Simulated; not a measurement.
# Pb4Cr2O10, RPBE: a self-consistent calculation at fixed positions

Program: an electronic-structure code (development build), plane waves with its own PAW datasets. The cell matches entry 9000199 of the Crystallography Open Database, at 1.035 times its volume per atom.

## Input

Lengths are in Å, energies in eV and positions fractional. Keys for the starting density, mixing and convergence are left out.

```yaml
crystal:
  lattice:
    - [0.0, 5.739881, 0.0]
    - [7.080536, -2.869941, 0.0]
    - [3.075808, 0.0, -6.530508]
  atoms:
    - { symbol: Pb, position: [0.4794, 0.9588, 0.7672] }
    - { symbol: Pb, position: [0.5206, 0.0412, 0.2328] }
    - { symbol: Pb, position: [0.8569, 0.7138, 0.613] }
    - { symbol: Pb, position: [0.1431, 0.2862, 0.387] }
    - { symbol: Cr, position: [0.1693, 0.3386, 0.8407] }
    - { symbol: Cr, position: [0.8307, 0.6614, 0.1593] }
    - { symbol: O, position: [0.093, 0.186, 0.1016] }
    - { symbol: O, position: [0.907, 0.814, 0.8984] }
    - { symbol: O, position: [0.2989, 0.5978, 0.7995] }
    - { symbol: O, position: [0.7011, 0.4022, 0.2005] }
    - { symbol: O, position: [0.3793, 0.2896, 0.7338] }
    - { symbol: O, position: [0.0897, 0.7104, 0.2662] }
    - { symbol: O, position: [0.6207, 0.7104, 0.2662] }
    - { symbol: O, position: [0.9103, 0.2896, 0.7338] }
    - { symbol: O, position: [0.7413, 0.0, 0.5] }
    - { symbol: O, position: [0.2587, 0.0, 0.5] }
kpoints:
  mp_grid: { grid: [4, 3, 3], shift: [0.0, 0.5, 0.0] }
magnetization:
  spin_polarized: false
scf:
  occupations: { method: fermi_dirac }
  lower_state_search: "off"
hamiltonian:
  pseudopotentials: { kind: paw }
  xc: rpbe
basis:
  ecutwfc: 420
```

## Result

- Free energy: -60143.9404 eV per cell, -3758.9963 eV per atom (its zero depends on the PAW datasets)
- Energy extrapolated to zero smearing: -60143.9401 eV per cell
- Valence electrons: 144
- k-points at the start of the run: 19
- Spin: not polarised

Electrons near each atom are the smooth valence density's integral over a sphere (radii in Å: Pb 1.40, Cr 1.40, O 0.95). The spheres may overlap, only waves up to 11 Å⁻¹ are summed, and the values aren't ionic charges.

| Atom | Electrons |
|---|---|
| Pb 1 | 11.88 |
| Pb 2 | 11.88 |
| Pb 3 | 11.82 |
| Pb 4 | 11.82 |
| Cr 5 | 16.14 |
| Cr 6 | 16.14 |
| O 7 | 5.63 |
| O 8 | 5.63 |
| O 9 | 5.62 |
| O 10 | 5.62 |
| O 11 | 5.66 |
| O 12 | 5.66 |
| O 13 | 5.66 |
| O 14 | 5.66 |
| O 15 | 5.65 |
| O 16 | 5.65 |

Long-wave Fourier components of the smooth valence density, as its integral over the cell times exp(-iG·r), in electrons:

| h k l | d, Å | Re | Im |
|---|---|---|---|
| 0 0 1 | 6.530 | -3.03 | 0.00 |
| 0 1 0 | 6.406 | 5.34 | 0.00 |
| 0 1 1 | 6.036 | -4.29 | 0.00 |
| 1 -1 0 | 5.238 | 9.92 | 0.00 |
| 1 0 0 | 5.238 | 9.92 | 0.00 |
| 1 0 1 | 4.485 | 17.2 | 0.00 |
| 1 -1 -1 | 4.485 | 17.2 | 0.00 |
| 0 1 -1 | 3.829 | -16.9 | 0.00 |
| 1 -1 1 | 3.777 | -14.6 | 0.00 |
| 1 0 -1 | 3.777 | -14.6 | 0.00 |
| 0 1 2 | 3.594 | 25.6 | 0.00 |
| 1 1 1 | 3.579 | -8.84 | 0.00 |
| 1 -2 -1 | 3.579 | -8.84 | 0.00 |
| 0 2 1 | 3.531 | -27.5 | 0.00 |

This state isn't known to be the ground state.
